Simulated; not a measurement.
# Be8Si2, r2SCANh: a self-consistent calculation at fixed positions

Program: an electronic-structure code (development build), plane waves with its own PAW datasets. The cell is a known structure type with other elements put in, at an estimated volume. It was generated, and needn't be a real material.

## Input

Lengths are in Å, energies in eV and positions fractional. Keys for the starting density, mixing and convergence are left out.

```yaml
crystal:
  lattice:
    - [3.596135, 0.0, 0.0]
    - [0.0, 3.596135, 0.0]
    - [0.0, 0.0, 7.525305]
  atoms:
    - { symbol: Be, position: [0.0, 0.0, 0.0] }
    - { symbol: Be, position: [0.5, 0.5, 0.0] }
    - { symbol: Be, position: [0.0, 0.5, 0.481] }
    - { symbol: Be, position: [0.5, 0.0, 0.519] }
    - { symbol: Si, position: [0.0, 0.5, 0.169] }
    - { symbol: Si, position: [0.5, 0.0, 0.831] }
    - { symbol: Be, position: [0.0, 0.0, 0.304] }
    - { symbol: Be, position: [0.5, 0.5, 0.304] }
    - { symbol: Be, position: [0.5, 0.5, 0.696] }
    - { symbol: Be, position: [0.0, 0.0, 0.696] }
kpoints:
  mp_grid: { grid: [3, 3, 2], shift: [0, 0, 0] }
magnetization:
  spin_polarized: false
scf:
  occupations: { method: fermi_dirac }
hamiltonian:
  pseudopotentials: { kind: paw }
  xc: r2scanh
basis:
  ecutwfc: 500
```

## Result

The hybrid ran on the mesh above. Its free energy and density were then corrected to a 5×5×3 mesh, by adding the change that an r2SCAN run showed between the two meshes.

- Free energy: -2019.8694 eV per cell, -201.9869 eV per atom (its zero depends on the PAW datasets)
- Valence electrons: 24
- k-points at the start of the run: 6
- Spin: not polarised

Electrons near each atom are the smooth valence density's integral over a sphere (radii in Å: Be 1.31, Si 1.40). The spheres may overlap, only waves up to 11 Å⁻¹ are summed, and the values aren't ionic charges.

| Atom | Electrons |
|---|---|
| Be 1 | 2.43 |
| Be 2 | 2.43 |
| Be 3 | 2.10 |
| Be 4 | 2.10 |
| Si 5 | 4.27 |
| Si 6 | 4.27 |
| Be 7 | 2.41 |
| Be 8 | 2.41 |
| Be 9 | 2.41 |
| Be 10 | 2.41 |

Long-wave Fourier components of the smooth valence density, as its integral over the cell times exp(-iG·r), in electrons:

| h k l | d, Å | Re | Im |
|---|---|---|---|
| 0 0 1 | 7.525 | 1.03 | 0.00 |
| 0 0 2 | 3.763 | -1.21 | 0.00 |
| 0 1 1 | 3.245 | 0.00 | 2.58 |
| 0 1 -1 | 3.245 | 0.00 | -2.58 |
| 1 0 1 | 3.245 | 0.00 | -2.58 |
| 1 0 -1 | 3.245 | 0.00 | 2.58 |
| 0 1 2 | 2.600 | 0.00 | 1.00 |
| 0 1 -2 | 2.600 | 0.00 | -1.00 |
| 1 0 2 | 2.600 | 0.00 | -1.00 |
| 1 0 -2 | 2.600 | 0.00 | 1.00 |
| 1 1 0 | 2.543 | 0.29 | 0.00 |
| 1 -1 0 | 2.543 | 0.29 | 0.00 |
| 0 0 3 | 2.508 | -0.05 | 0.00 |
| 1 1 1 | 2.409 | 0.29 | 0.00 |

This state isn't known to be the ground state.
